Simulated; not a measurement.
# Au2PrIn, PBE: a self-consistent calculation at fixed positions

Program: an electronic-structure code (development build), plane waves with its own PAW datasets. The cell is disordered. It was generated, and needn't be a real material.

## Input

Lengths are in Å, energies in eV and positions fractional. Keys for the starting density, mixing and convergence are left out.

```yaml
crystal:
  lattice:
    - [4.781298, -0.313787, -0.546345]
    - [0.348397, 4.445554, -0.048757]
    - [0.161226, 1.462641, 4.631327]
  atoms:
    - { symbol: Au, position: [0.550733, 0.814901, 0.503826] }
    - { symbol: Au, position: [0.940941, 0.944862, 0.145013] }
    - { symbol: Pr, position: [0.126097, 0.305038, 0.571595] }
    - { symbol: In, position: [0.612288, 0.478197, 0.075229] }
kpoints:
  mp_grid: { grid: [4, 4, 4], shift: [0.5, 0.5, 0.5] }
magnetization:
  spin_polarized: false
scf:
  occupations: { method: fermi_dirac }
  lower_state_search: "off"
hamiltonian:
  pseudopotentials: { kind: paw }
  xc: pbe
basis:
  ecutwfc: 420
```

## Result

- Free energy: -38832.0218 eV per cell, -9708.0055 eV per atom (its zero depends on the PAW datasets)
- Energy extrapolated to zero smearing: -38831.7610 eV per cell
- Valence electrons: 64
- k-points at the start of the run: 32
- Spin: not polarised

Electrons near each atom are the smooth valence density's integral over a sphere (radii in Å: Au 1.40, Pr 1.40, In 1.40). The spheres may overlap, only waves up to 11 Å⁻¹ are summed, and the values aren't ionic charges.

| Atom | Electrons |
|---|---|
| Au 1 | 17.91 |
| Au 2 | 17.97 |
| Pr 3 | 10.39 |
| In 4 | 11.55 |

Long-wave Fourier components of the smooth valence density, as its integral over the cell times exp(-iG·r), in electrons:

| h k l | d, Å | Re | Im |
|---|---|---|---|
| 1 0 0 | 4.796 | -1.78 | 10.7 |
| 0 0 1 | 4.622 | -4.83 | -12.6 |
| 0 1 0 | 4.261 | 7.43 | 9.61 |
| 0 1 1 | 3.728 | 2.57 | -11.8 |
| 1 0 -1 | 3.515 | 1.82 | 13.2 |
| 1 1 0 | 3.257 | 2.33 | -8.13 |
| 1 0 1 | 3.169 | 17.1 | 2.49 |
| 1 -1 0 | 3.119 | 18.7 | 11.8 |
| 1 -1 -1 | 3.010 | 15.4 | -10.5 |
| 1 1 1 | 2.881 | 27.6 | -0.26 |
| 0 1 -1 | 2.754 | -6.81 | 1.14 |
| 1 1 -1 | 2.487 | 14.5 | 19.5 |
| 2 0 0 | 2.398 | 15.1 | -9.03 |
| 0 1 2 | 2.341 | -2.73 | 2.14 |

This state isn't known to be the ground state.
